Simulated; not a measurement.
# NaScSe2, a composed functional: a self-consistent calculation at fixed positions

Program: an electronic-structure code (development build), plane waves with its own PAW datasets. The cell is a known structure type with other elements put in, then strained and with its atoms displaced. It was generated, and needn't be a real material.

## Input

Lengths are in Å, energies in eV and positions fractional. Keys for the starting density, mixing and convergence are left out.

```yaml
crystal:
  lattice:
    - [3.941405, -0.000183, -0.003962]
    - [-1.970861, 3.412788, 0.003866]
    - [-1.977805, 1.141529, 7.036849]
  atoms:
    - { symbol: Na, position: [0.031885, 0.017644, 0.00676] }
    - { symbol: Sc, position: [0.56656, 0.533789, 0.515588] }
    - { symbol: Se, position: [0.173195, 0.769378, 0.739977] }
    - { symbol: Se, position: [0.765581, 0.297813, 0.308894] }
kpoints:
  mp_grid: { grid: [5, 5, 3], shift: [0.5, 0.5, 0.0] }
magnetization:
  spin_polarized: false
scf:
  occupations: { method: fermi_dirac }
  lower_state_search: "off"
hamiltonian:
  pseudopotentials: { kind: paw }
  xc: { exchange: r2scan, correlation: pbe }
basis:
  ecutwfc: 500
```

## Result

- Free energy: -14591.5468 eV per cell, -3647.8867 eV per atom (its zero depends on the PAW datasets)
- Energy extrapolated to zero smearing: -14591.5468 eV per cell
- Valence electrons: 52
- k-points at the start of the run: 38
- Spin: not polarised

Electrons near each atom are the smooth valence density's integral over a sphere (radii in Å: Na 1.40, Sc 1.40, Se 1.40). The spheres may overlap, only waves up to 11 Å⁻¹ are summed, and the values aren't ionic charges.

| Atom | Electrons |
|---|---|
| Na 1 | 8.24 |
| Sc 2 | 9.54 |
| Se 3 | 15.23 |
| Se 4 | 15.22 |

Long-wave Fourier components of the smooth valence density, as its integral over the cell times exp(-iG·r), in electrons:

| h k l | d, Å | Re | Im |
|---|---|---|---|
| 0 0 1 | 7.034 | -7.58 | 1.58 |
| 0 0 2 | 3.517 | -6.97 | 4.67 |
| 1 -1 -1 | 3.371 | 0.48 | 0.62 |
| 1 0 0 | 3.369 | 7.24 | 2.70 |
| 0 1 0 | 3.368 | -1.85 | 1.12 |
| 1 0 -1 | 3.248 | -8.56 | -11.1 |
| 0 1 1 | 3.248 | -7.44 | 4.78 |
| 1 -1 0 | 3.245 | -7.43 | -10.9 |
| 1 -1 -2 | 2.869 | 28.2 | 13.4 |
| 1 0 1 | 2.864 | 30.0 | -3.79 |
| 0 1 -1 | 2.864 | 33.5 | -2.35 |
| 1 0 -2 | 2.655 | 3.30 | 1.95 |
| 0 1 2 | 2.655 | 9.79 | -3.98 |
| 1 -1 1 | 2.651 | 8.80 | 2.92 |

This state isn't known to be the ground state.
